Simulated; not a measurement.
# Ge3Ti2Cu, a composed functional: a self-consistent calculation at fixed positions

Program: an electronic-structure code (development build), plane waves with its own PAW datasets. The cell is a known structure type with other elements put in, at an estimated volume. It was generated, and needn't be a real material.

## Input

Lengths are in Å, energies in eV and positions fractional. Keys for the starting density, mixing and convergence are left out.

```yaml
crystal:
  lattice:
    - [3.552744, 0.0, 0.0]
    - [0.0, 3.552744, 0.0]
    - [0.0, 0.0, 7.827029]
  atoms:
    - { symbol: Ge, position: [0.0, 0.5, 0.3835] }
    - { symbol: Ge, position: [0.5, 0.0, 0.6165] }
    - { symbol: Ti, position: [0.0, 0.5, 0.7315] }
    - { symbol: Ti, position: [0.5, 0.0, 0.2685] }
    - { symbol: Ge, position: [0.5, 0.5, 0.0] }
    - { symbol: Cu, position: [0.0, 0.0, 0.0] }
kpoints:
  mp_grid: { grid: [5, 5, 3], shift: [0.0, 0.0, 0.0] }
magnetization:
  spin_polarized: false
scf:
  occupations: { method: gaussian, width: 0.0963 }
  lower_state_search: "off"
hamiltonian:
  pseudopotentials: { kind: paw }
  xc:
    exchange: { pbe: { weight: 1.0, kappa: 1.256, mu: 0.237 } }
    correlation: pbe
basis:
  ecutwfc: 420
```

## Result

- Free energy: -24577.5790 eV per cell, -4096.2632 eV per atom (its zero depends on the PAW datasets)
- Energy extrapolated to zero smearing: -24577.5681 eV per cell
- Valence electrons: 85
- k-points at the start of the run: 12
- Spin: not polarised

Electrons near each atom are the smooth valence density's integral over a sphere (radii in Å: Ge 1.40, Ti 1.40, Cu 1.40). The spheres may overlap, only waves up to 11 Å⁻¹ are summed, and the values aren't ionic charges.

| Atom | Electrons |
|---|---|
| Ge 1 | 13.02 |
| Ge 2 | 13.02 |
| Ti 3 | 10.91 |
| Ti 4 | 10.91 |
| Ge 5 | 13.09 |
| Cu 6 | 18.69 |

Long-wave Fourier components of the smooth valence density, as its integral over the cell times exp(-iG·r), in electrons:

| h k l | d, Å | Re | Im |
|---|---|---|---|
| 0 0 1 | 7.827 | 9.19 | 0.00 |
| 0 0 2 | 3.913 | 12.4 | 0.00 |
| 0 1 0 | 3.553 | 4.99 | 0.00 |
| 1 0 0 | 3.553 | 4.99 | 0.00 |
| 0 1 1 | 3.235 | 4.93 | -1.78 |
| 0 1 -1 | 3.235 | 4.93 | 1.78 |
| 1 0 1 | 3.235 | 4.93 | 1.78 |
| 1 0 -1 | 3.235 | 4.93 | -1.78 |
| 0 1 2 | 2.631 | 4.72 | -14.7 |
| 0 1 -2 | 2.631 | 4.72 | 14.7 |
| 1 0 2 | 2.631 | 4.72 | 14.7 |
| 1 0 -2 | 2.631 | 4.72 | -14.7 |
| 0 0 3 | 2.609 | 37.3 | 0.00 |
| 1 1 0 | 2.512 | -7.68 | 0.00 |

This state isn't known to be the ground state.
